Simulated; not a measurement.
# BrH3Ba2, r2SCAN: a self-consistent calculation at fixed positions

Program: an electronic-structure code (development build), plane waves with its own PAW datasets. The cell matches entry 7222777 of the Crystallography Open Database, at 0.964 times its volume per atom.

## Input

Lengths are in Å, energies in eV and positions fractional. Keys for the starting density, mixing and convergence are left out.

```yaml
crystal:
  lattice:
    - [4.39461159, 0.0, 0.0]
    - [-2.1973058, 3.80584505, 0.0]
    - [0.0, 0.0, 7.45223086]
  atoms:
    - { symbol: Br, position: [0.0, 0.0, 0.5] }
    - { symbol: H, position: [0.3333, 0.6667, 0.1455] }
    - { symbol: H, position: [0.6667, 0.3333, 0.8545] }
    - { symbol: H, position: [0.0, 0.0, 0.0] }
    - { symbol: Ba, position: [0.3333, 0.6667, 0.80057] }
    - { symbol: Ba, position: [0.6667, 0.3333, 0.19943] }
kpoints:
  mp_grid: { grid: [5, 5, 3], shift: [0.0, 0.0, 0.5] }
magnetization:
  spin_polarized: false
scf:
  occupations: { method: fermi_dirac }
  lower_state_search: "off"
hamiltonian:
  pseudopotentials: { kind: paw }
  xc: r2scan
basis:
  ecutwfc: 500
```

## Result

- Free energy: -14776.5439 eV per cell, -2462.7573 eV per atom (its zero depends on the PAW datasets)
- Energy extrapolated to zero smearing: -14776.5439 eV per cell
- Valence electrons: 30
- k-points at the start of the run: 24
- Spin: not polarised

Electrons near each atom are the smooth valence density's integral over a sphere (radii in Å: Br 1.40, H 0.66, Ba 1.40). The spheres may overlap, only waves up to 11 Å⁻¹ are summed, and the values aren't ionic charges.

| Atom | Electrons |
|---|---|
| Br 1 | 6.15 |
| H 2 | 0.67 |
| H 3 | 0.67 |
| H 4 | 0.61 |
| Ba 5 | 7.36 |
| Ba 6 | 7.36 |

Long-wave Fourier components of the smooth valence density, as its integral over the cell times exp(-iG·r), in electrons:

| h k l | d, Å | Re | Im |
|---|---|---|---|
| 0 0 1 | 7.452 | 1.30 | 0.00 |
| 1 -1 0 | 3.806 | -0.81 | 0.00 |
| 0 1 0 | 3.806 | -0.80 | 0.00 |
| 1 0 0 | 3.806 | -0.80 | 0.00 |
| 0 0 2 | 3.726 | -3.27 | 0.00 |
| 1 -1 1 | 3.389 | -10.1 | 0.00 |
| 1 -1 -1 | 3.389 | 1.11 | 0.00 |
| 1 0 1 | 3.389 | 1.12 | 0.00 |
| 1 0 -1 | 3.389 | -10.1 | 0.00 |
| 0 1 1 | 3.389 | -10.1 | 0.00 |
| 0 1 -1 | 3.389 | 1.12 | 0.00 |
| 1 -1 2 | 2.663 | 3.90 | 0.00 |
| 1 -1 -2 | 2.663 | 6.80 | 0.00 |
| 0 1 2 | 2.663 | 3.90 | 0.00 |

This state isn't known to be the ground state.
